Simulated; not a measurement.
# Ag4S6Ge2, PBE: a self-consistent calculation at fixed positions

Program: an electronic-structure code (development build), plane waves with its own PAW datasets. The cell matches entry 7209367 of the Crystallography Open Database, at 0.991 times its volume per atom.

## Input

Lengths are in Å, energies in eV and positions fractional. Keys for the starting density, mixing and convergence are left out.

```yaml
crystal:
  lattice:
    - [5.877989, 3.528987, 0.0]
    - [5.877989, -3.528987, 0.0]
    - [0.0, 0.0, -6.325157]
  atoms:
    - { symbol: Ag, position: [0.998, 0.306, 0.027] }
    - { symbol: Ag, position: [0.002, 0.694, 0.527] }
    - { symbol: Ag, position: [0.694, 0.002, 0.027] }
    - { symbol: Ag, position: [0.306, 0.998, 0.527] }
    - { symbol: S, position: [0.319, 0.681, 0.689] }
    - { symbol: S, position: [0.681, 0.319, 0.189] }
    - { symbol: S, position: [0.948, 0.336, 0.596] }
    - { symbol: S, position: [0.052, 0.664, 0.096] }
    - { symbol: S, position: [0.664, 0.052, 0.596] }
    - { symbol: S, position: [0.336, 0.948, 0.096] }
    - { symbol: Ge, position: [0.405, 0.595, 0.048] }
    - { symbol: Ge, position: [0.595, 0.405, 0.548] }
kpoints:
  mp_grid: { grid: [3, 3, 3], shift: [0.5, 0.5, 0.5] }
magnetization:
  spin_polarized: false
scf:
  occupations: { method: cold, width: 0.0482 }
  lower_state_search: "off"
hamiltonian:
  pseudopotentials: { kind: paw }
  xc: pbe
basis:
  ecutwfc: 420
```

## Result

- Free energy: -44364.8367 eV per cell, -3697.0697 eV per atom (its zero depends on the PAW datasets)
- Energy extrapolated to zero smearing: -44364.8367 eV per cell
- Valence electrons: 140
- k-points at the start of the run: 8
- Spin: not polarised

Electrons near each atom are the smooth valence density's integral over a sphere (radii in Å: Ag 1.40, S 1.32, Ge 1.40). The spheres may overlap, only waves up to 11 Å⁻¹ are summed, and the values aren't ionic charges.

| Atom | Electrons |
|---|---|
| Ag 1 | 18.05 |
| Ag 2 | 18.05 |
| Ag 3 | 18.05 |
| Ag 4 | 18.05 |
| S 5 | 5.59 |
| S 6 | 5.59 |
| S 7 | 5.34 |
| S 8 | 5.34 |
| S 9 | 5.34 |
| S 10 | 5.34 |
| Ge 11 | 13.30 |
| Ge 12 | 13.30 |

Long-wave Fourier components of the smooth valence density, as the integral over the cell of the density times exp(-iG·r), in electrons:

| h k l | d, Å | Re | Im |
|---|---|---|---|
| 0 1 0 | 6.051 | 2.02 | 0.00 |
| 1 0 0 | 6.051 | 2.02 | 0.00 |
| 1 1 0 | 5.878 | 7.56 | 0.00 |
| 0 1 1 | 4.372 | -2.43 | -11.5 |
| 0 1 -1 | 4.372 | 2.43 | -11.5 |
| 1 0 1 | 4.372 | 2.43 | 11.5 |
| 1 0 -1 | 4.372 | -2.43 | 11.5 |
| 1 -1 0 | 3.529 | -26.9 | 0.00 |
| 1 2 0 | 3.426 | -53.4 | 0.00 |
| 2 1 0 | 3.426 | -53.4 | 0.00 |
| 0 0 2 | 3.163 | 65.5 | -43.2 |
| 1 -1 1 | 3.082 | 5.55 | 57.3 |
| 1 -1 -1 | 3.082 | -5.55 | 57.3 |
| 0 2 0 | 3.026 | 11.7 | 0.00 |

This state isn't known to be the ground state.
